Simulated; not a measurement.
# Pb2Tl4Hf2Se8, PBE: a self-consistent calculation at fixed positions

Program: an electronic-structure code (development build), plane waves with its own PAW datasets. The cell is a slab in vacuum. It was generated, and needn't be a real material.

## Input

Lengths are in Å, energies in eV and positions fractional. Keys for the starting density, mixing and convergence are left out.

```yaml
crystal:
  lattice:
    - [7.068719, 0.0, 0.0]
    - [2.519068, -8.620315, 0.0]
    - [0.0, 0.0, 19.961961]
  atoms:
    - { symbol: Pb, position: [0.828711, 0.889395, 0.066255] }
    - { symbol: Pb, position: [0.424835, 0.540559, 0.352515] }
    - { symbol: Tl, position: [0.804475, 0.381507, 0.076276] }
    - { symbol: Tl, position: [0.874134, 0.157152, 0.268794] }
    - { symbol: Tl, position: [0.358468, 0.088405, 0.352364] }
    - { symbol: Tl, position: [0.348233, 0.262032, 0.170192] }
    - { symbol: Hf, position: [0.926821, 0.651937, 0.260956] }
    - { symbol: Hf, position: [0.330564, 0.748787, 0.178759] }
    - { symbol: Se, position: [0.203595, 0.833229, 0.300278] }
    - { symbol: Se, position: [0.607039, 0.516219, 0.226798] }
    - { symbol: Se, position: [0.071295, 0.62383, 0.147614] }
    - { symbol: Se, position: [0.620933, 0.916997, 0.215257] }
    - { symbol: Se, position: [0.581022, 0.202806, 0.000407] }
    - { symbol: Se, position: [0.107514, 0.423825, 0.308205] }
    - { symbol: Se, position: [0.493934, 0.719201, 0.057917] }
    - { symbol: Se, position: [0.112664, 0.056248, 0.129353] }
kpoints:
  mp_grid: { grid: [3, 2, 1], shift: [0.0, 0.0, 0.0] }
magnetization:
  spin_polarized: false
scf:
  occupations: { method: fermi_dirac }
  lower_state_search: "off"
hamiltonian:
  pseudopotentials: { kind: paw }
  xc: pbe
basis:
  ecutwfc: 420
```

## Result

- Free energy: -144791.7101 eV per cell, -9049.4819 eV per atom (its zero depends on the PAW datasets)
- Energy extrapolated to zero smearing: -144791.6166 eV per cell
- Valence electrons: 260
- k-points at the start of the run: 4
- Spin: not polarised

Electrons near each atom are the smooth valence density's integral over a sphere (radii in Å: Pb 1.40, Tl 1.40, Hf 1.40, Se 1.40). The spheres may overlap, only waves up to 11 Å⁻¹ are summed, and the values aren't ionic charges.

| Atom | Electrons |
|---|---|
| Pb 1 | 11.79 |
| Pb 2 | 11.90 |
| Tl 3 | 11.15 |
| Tl 4 | 11.15 |
| Tl 5 | 11.15 |
| Tl 6 | 11.16 |
| Hf 7 | 24.02 |
| Hf 8 | 23.94 |
| Se 9 | 15.07 |
| Se 10 | 15.06 |
| Se 11 | 15.23 |
| Se 12 | 14.94 |
| Se 13 | 14.73 |
| Se 14 | 15.24 |
| Se 15 | 14.90 |
| Se 16 | 14.89 |

Long-wave Fourier components of the smooth valence density, as its integral over the cell times exp(-iG·r), in electrons:

| h k l | d, Å | Re | Im |
|---|---|---|---|
| 0 0 1 | 19.962 | 68.5 | -196 |
| 0 0 2 | 9.981 | -80.5 | -50.8 |
| 0 1 0 | 8.620 | -12.6 | 40.6 |
| 0 1 1 | 7.914 | 53.8 | 26.1 |
| 0 1 -1 | 7.914 | -33.1 | -7.92 |
| 1 0 0 | 6.785 | -7.04 | -17.7 |
| 0 0 3 | 6.654 | 7.92 | 21.5 |
| 0 1 2 | 6.524 | 46.1 | -45.3 |
| 0 1 -2 | 6.524 | -5.01 | -27.1 |
| 1 0 1 | 6.424 | -37.4 | 10.5 |
| 1 0 -1 | 6.424 | 13.5 | 28.8 |
| 1 1 0 | 6.252 | 10.2 | -1.07 |
| 1 1 1 | 5.966 | 6.80 | -2.34 |
| 1 1 -1 | 5.966 | 19.4 | 2.04 |

This state isn't known to be the ground state.
